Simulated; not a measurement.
# O8Al2, PBE: a self-consistent calculation at fixed positions

Program: an electronic-structure code (development build), plane waves with its own PAW datasets. The cell is a known structure type with other elements put in, then strained and with its atoms displaced. It was generated, and needn't be a real material.

## Input

Lengths are in Å, energies in eV and positions fractional. Keys for the starting density, mixing and convergence are left out.

```yaml
crystal:
  lattice:
    - [2.2435, 1.332039, 3.756654]
    - [-2.438204, 1.381329, 3.858792]
    - [-0.054665, -2.70976, 3.806443]
  atoms:
    - { symbol: O, position: [0.242147, 0.256068, 0.256822] }
    - { symbol: O, position: [0.752924, 0.776082, 0.713527] }
    - { symbol: Al, position: [0.992778, 0.99801, 0.008164] }
    - { symbol: Al, position: [0.493323, 0.497718, 0.512858] }
    - { symbol: O, position: [0.791842, 0.709313, 0.241756] }
    - { symbol: O, position: [0.241015, 0.792753, 0.729619] }
    - { symbol: O, position: [0.697865, 0.250896, 0.790066] }
    - { symbol: O, position: [0.228074, 0.25309, 0.770845] }
    - { symbol: O, position: [0.747841, 0.203476, 0.296321] }
    - { symbol: O, position: [0.254577, 0.750022, 0.232349] }
kpoints:
  mp_grid: { grid: [5, 5, 5], shift: [0.0, 0.5, 0.0] }
magnetization:
  spin_polarized: false
scf:
  occupations: { method: fermi_dirac }
  lower_state_search: "off"
hamiltonian:
  pseudopotentials: { kind: paw }
  xc: pbe
basis:
  ecutwfc: 420
```

## Result

- Free energy: -5590.4264 eV per cell, -559.0426 eV per atom (its zero depends on the PAW datasets)
- Energy extrapolated to zero smearing: -5590.2897 eV per cell
- Valence electrons: 54
- k-points at the start of the run: 63
- Spin: not polarised

Electrons near each atom are the smooth valence density's integral over a sphere (radii in Å: O 0.95, Al 1.40). The spheres may overlap, only waves up to 11 Å⁻¹ are summed, and the values aren't ionic charges.

| Atom | Electrons |
|---|---|
| O 1 | 5.13 |
| O 2 | 5.14 |
| Al 3 | 8.70 |
| Al 4 | 7.52 |
| O 5 | 5.70 |
| O 6 | 5.69 |
| O 7 | 5.75 |
| O 8 | 5.72 |
| O 9 | 5.67 |
| O 10 | 5.74 |

Long-wave Fourier components of the smooth valence density, as its integral over the cell times exp(-iG·r), in electrons:

| h k l | d, Å | Re | Im |
|---|---|---|---|
| 0 1 0 | 3.899 | 1.99 | -0.18 |
| 0 0 1 | 3.830 | -0.62 | -0.04 |
| 1 1 1 | 3.805 | 0.67 | 0.02 |
| 1 0 0 | 3.747 | 0.78 | -0.41 |
| 0 1 1 | 3.345 | 1.66 | 0.68 |
| 1 1 0 | 3.311 | 1.47 | 2.08 |
| 1 0 1 | 3.267 | 1.58 | -3.07 |
| 1 2 1 | 2.384 | 0.55 | -0.90 |
| 0 1 -1 | 2.367 | -0.88 | -2.27 |
| 1 -1 0 | 2.339 | -0.02 | -1.70 |
| 1 1 2 | 2.336 | 0.01 | 1.24 |
| 1 0 -1 | 2.324 | -0.20 | 0.32 |
| 2 1 1 | 2.286 | 0.15 | -1.11 |
| 0 2 1 | 2.032 | -5.32 | -0.20 |

This state isn't known to be the ground state.
